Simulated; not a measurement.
# Ho4In4Ag8, PBE: a self-consistent calculation at fixed positions

Program: an electronic-structure code (development build), plane waves with its own PAW datasets. The cell is disordered. It was generated, and needn't be a real material.

## Input

Lengths are in Å, energies in eV and positions fractional. Keys for the starting density, mixing and convergence are left out.

```yaml
crystal:
  lattice:
    - [8.272344, -0.334634, 0.226466]
    - [-0.224345, 7.965438, -0.032702]
    - [-0.59348, -0.061752, 5.278829]
  atoms:
    - { symbol: Ho, position: [0.941959, 0.675113, 0.045518] }
    - { symbol: Ho, position: [0.588523, 0.38031, 0.231667] }
    - { symbol: Ho, position: [0.602989, 0.556491, 0.743461] }
    - { symbol: Ho, position: [0.309185, 0.709951, 0.994027] }
    - { symbol: In, position: [0.776427, 0.103201, 0.349466] }
    - { symbol: In, position: [0.815068, 0.842888, 0.613893] }
    - { symbol: In, position: [0.468101, 0.846496, 0.564876] }
    - { symbol: In, position: [0.96597, 0.317616, 0.877667] }
    - { symbol: Ag, position: [0.256554, 0.396837, 0.691668] }
    - { symbol: Ag, position: [0.910022, 0.534259, 0.526736] }
    - { symbol: Ag, position: [0.232772, 0.315871, 0.174958] }
    - { symbol: Ag, position: [0.08422, 0.998706, 0.301708] }
    - { symbol: Ag, position: [0.401714, 0.14554, 0.508661] }
    - { symbol: Ag, position: [0.572049, 0.068302, 0.933251] }
    - { symbol: Ag, position: [0.206741, 0.046847, 0.856925] }
    - { symbol: Ag, position: [0.639819, 0.792081, 0.182636] }
kpoints:
  mp_grid: { grid: [3, 3, 4], shift: [0.5, 0.5, 0.0] }
magnetization:
  spin_polarized: false
scf:
  occupations: { method: fermi_dirac }
  lower_state_search: "off"
hamiltonian:
  pseudopotentials: { kind: paw }
  xc: pbe
basis:
  ecutwfc: 420
```

## Result

- Free energy: -128379.4836 eV per cell, -8023.7177 eV per atom (its zero depends on the PAW datasets)
- Energy extrapolated to zero smearing: -128378.1529 eV per cell
- Valence electrons: 288
- k-points at the start of the run: 19
- Spin: not polarised

Electrons near each atom are the smooth valence density's integral over a sphere (radii in Å: Ho 1.40, In 1.40, Ag 1.40). The spheres may overlap, only waves up to 11 Å⁻¹ are summed, and the values aren't ionic charges.

| Atom | Electrons |
|---|---|
| Ho 1 | 19.14 |
| Ho 2 | 19.11 |
| Ho 3 | 19.23 |
| Ho 4 | 19.06 |
| In 5 | 11.68 |
| In 6 | 11.79 |
| In 7 | 11.81 |
| In 8 | 11.55 |
| Ag 9 | 18.18 |
| Ag 10 | 18.24 |
| Ag 11 | 18.25 |
| Ag 12 | 18.07 |
| Ag 13 | 18.35 |
| Ag 14 | 18.20 |
| Ag 15 | 18.13 |
| Ag 16 | 18.38 |

Long-wave Fourier components of the smooth valence density, as its integral over the cell times exp(-iG·r), in electrons:

| h k l | d, Å | Re | Im |
|---|---|---|---|
| 1 0 0 | 8.233 | -19.9 | -7.37 |
| 0 1 0 | 7.949 | -0.38 | -1.34 |
| 1 -1 0 | 5.929 | 26.0 | -18.3 |
| 1 1 0 | 5.528 | -41.4 | -6.98 |
| 0 0 1 | 5.293 | 15.4 | -0.88 |
| 1 0 -1 | 4.635 | -12.8 | -8.49 |
| 0 1 -1 | 4.443 | 1.84 | 29.7 |
| 0 1 1 | 4.369 | -7.51 | 1.55 |
| 1 0 1 | 4.289 | 16.0 | -20.9 |
| 2 0 0 | 4.116 | -3.82 | -12.4 |
| 1 -1 -1 | 4.045 | -6.93 | 20.4 |
| 0 2 0 | 3.974 | 7.11 | -6.97 |
| 1 1 -1 | 3.964 | -3.08 | 17.3 |
| 1 -1 1 | 3.858 | -17.9 | 0.23 |

This state isn't known to be the ground state.
